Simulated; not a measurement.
# FeAl, a composed functional: a self-consistent calculation at fixed positions

Program: an electronic-structure code (development build), plane waves with its own PAW datasets. The cell is strained, with displaced atoms. It was generated, and needn't be a real material.

## Input

Lengths are in Å, energies in eV and positions fractional. Keys for the starting density, mixing and convergence are left out.

```yaml
crystal:
  lattice:
    - [2.833617, -0.024735, -0.016165]
    - [-0.024735, 2.993102, 0.029704]
    - [-0.016165, 0.029704, 2.787793]
  atoms:
    - { symbol: Fe, position: [0.48426, 0.506822, 0.517818] }
    - { symbol: Al, position: [0.988476, 0.005516, 0.017847] }
kpoints:
  mp_grid: { grid: [6, 6, 6], shift: [0.5, 0.5, 0.5] }
magnetization:
  spin_polarized: false
scf:
  occupations: { method: gaussian, width: 0.0476 }
  lower_state_search: "off"
hamiltonian:
  pseudopotentials: { kind: paw }
  xc: { exchange: { b88: 0.45, pbe: 0.55 }, correlation: pbe }
basis:
  ecutwfc: 420
```

## Result

- Free energy: -5022.9140 eV per cell, -2511.4570 eV per atom (its zero depends on the PAW datasets)
- Energy extrapolated to zero smearing: -5022.9125 eV per cell
- Valence electrons: 19
- k-points at the start of the run: 108
- Spin: not polarised

Electrons near each atom are the smooth valence density's integral over a sphere (radii in Å: Fe 1.40, Al 1.40). The spheres may overlap, only waves up to 11 Å⁻¹ are summed, and the values aren't ionic charges.

| Atom | Electrons |
|---|---|
| Fe 1 | 16.10 |
| Al 2 | 2.73 |

Long-wave Fourier components of the smooth valence density, as its integral over the cell times exp(-iG·r), in electrons:

| h k l | d, Å | Re | Im |
|---|---|---|---|
| 0 1 0 | 2.992 | -10.9 | 0.47 |
| 1 0 0 | 2.833 | -10.6 | -1.07 |
| 0 0 1 | 2.787 | -10.5 | 1.18 |
| 1 -1 0 | 2.075 | 8.49 | 1.21 |
| 0 1 1 | 2.061 | 8.41 | -1.31 |
| 1 1 0 | 2.040 | 8.39 | 0.47 |
| 0 1 -1 | 2.019 | 8.29 | 0.57 |
| 1 0 -1 | 1.998 | 8.04 | 1.72 |
| 1 0 1 | 1.976 | 8.11 | -0.10 |
| 1 -1 -1 | 1.683 | -6.88 | -1.78 |
| 1 1 1 | 1.651 | -6.93 | 0.39 |
| 1 -1 1 | 1.647 | -6.91 | -0.20 |
| 1 1 -1 | 1.642 | -6.79 | -1.15 |
| 0 2 0 | 1.496 | 5.72 | -0.49 |

This state isn't known to be the ground state.
